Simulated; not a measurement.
# Nb2Cu4Se7K2, PBE: a self-consistent calculation at fixed positions

Program: an electronic-structure code (development build), plane waves with its own PAW datasets. The cell is a crystal's, with a point defect. It was generated, and needn't be a real material.

## Input

Lengths are in Å, energies in eV and positions fractional. Keys for the starting density, mixing and convergence are left out.

```yaml
crystal:
  lattice:
    - [-8.020079, 0.106075, 0.068156]
    - [-0.050486, 0.100601, 5.607065]
    - [-0.155606, 9.443432, 2.97044]
  atoms:
    - { symbol: Nb, position: [0.763011, 0.406231, 0.213986], spin: 1.0 }
    - { symbol: Nb, position: [0.256355, 0.603436, 0.766283], spin: -1.0 }
    - { symbol: Cu, position: [0.005756, 0.466413, 0.020248], spin: 1.0 }
    - { symbol: Cu, position: [0.503386, 0.458249, 0.010496], spin: -1.0 }
    - { symbol: Se, position: [0.757945, 0.763908, 0.003967] }
    - { symbol: Se, position: [0.239705, 0.763352, 0.989181] }
    - { symbol: K, position: [0.75805, 0.917751, 0.630664] }
    - { symbol: K, position: [0.247952, 0.561629, 0.365758] }
    - { symbol: Se, position: [0.746452, 0.540179, 0.436997] }
    - { symbol: Se, position: [0.244859, 0.946223, 0.569573] }
    - { symbol: Cu, position: [0.752224, 0.88008, 0.208112], spin: 1.0 }
    - { symbol: Cu, position: [0.241424, 0.113805, 0.786849], spin: -1.0 }
    - { symbol: Se, position: [0.996577, 0.152934, 0.214471] }
    - { symbol: Se, position: [0.981666, 0.348151, 0.797593] }
    - { symbol: Se, position: [0.480524, 0.139206, 0.21289] }
kpoints:
  mp_grid: { grid: [3, 4, 2], shift: [0.0, 0.5, 0.0] }
magnetization:
  spin_polarized: true
scf:
  occupations: { method: fermi_dirac, width: 0.1221 }
hamiltonian:
  pseudopotentials: { kind: paw }
  xc: pbe
basis:
  ecutwfc: 420
```

## Result

- Free energy: -76970.8386 eV per cell, -5131.3892 eV per atom (its zero depends on the PAW datasets)
- Energy extrapolated to zero smearing: -76970.7257 eV per cell
- Valence electrons: 232
- k-points at the start of the run: 12
- Spin: collinear

Electrons near each atom are the smooth valence density's integral over a sphere (radii in Å: Nb 1.40, Cu 1.40, Se 1.40, K 1.40). The spheres may overlap, only waves up to 11 Å⁻¹ are summed, and the values aren't ionic charges. The spin moments are the program's own, from other spheres that don't overlap.

| Atom | Electrons | Spin moment, μB |
|---|---|---|
| Nb 1 | 11.52 | -0.01 |
| Nb 2 | 11.35 | -0.25 |
| Cu 3 | 18.85 | 0.00 |
| Cu 4 | 18.45 | -0.01 |
| Se 5 | 15.20 | 0.00 |
| Se 6 | 15.06 | 0.00 |
| K 7 | 7.79 | 0.00 |
| K 8 | 7.80 | 0.00 |
| Se 9 | 15.02 | 0.00 |
| Se 10 | 15.20 | 0.01 |
| Cu 11 | 18.68 | 0.00 |
| Cu 12 | 18.54 | -0.01 |
| Se 13 | 15.35 | 0.00 |
| Se 14 | 15.00 | 0.01 |
| Se 15 | 15.05 | 0.00 |

Long-wave Fourier components of the smooth valence density, as its integral over the cell times exp(-iG·r), in electrons:

| h k l | d, Å | Re | Im |
|---|---|---|---|
| 0 0 1 | 9.386 | 52.4 | -17.2 |
| 1 0 0 | 8.017 | 19.1 | -0.06 |
| 1 0 1 | 6.178 | 60.1 | 13.9 |
| 1 0 -1 | 6.017 | -48.7 | -11.1 |
| 0 1 1 | 5.423 | -27.9 | -0.47 |
| 0 1 0 | 5.318 | -14.1 | 1.35 |
| 0 0 2 | 4.693 | -6.31 | -13.5 |
| 1 1 1 | 4.542 | 12.2 | 12.8 |
| 1 1 0 | 4.449 | -18.1 | -25.7 |
| 1 -1 -1 | 4.442 | 0.58 | 22.7 |
| 1 -1 0 | 4.415 | 3.85 | -5.96 |
| 0 1 2 | 4.250 | -42.0 | 15.7 |
| 0 1 -1 | 4.103 | -22.5 | -0.22 |
| 1 0 2 | 4.098 | 4.49 | 6.67 |

This state isn't known to be the ground state.
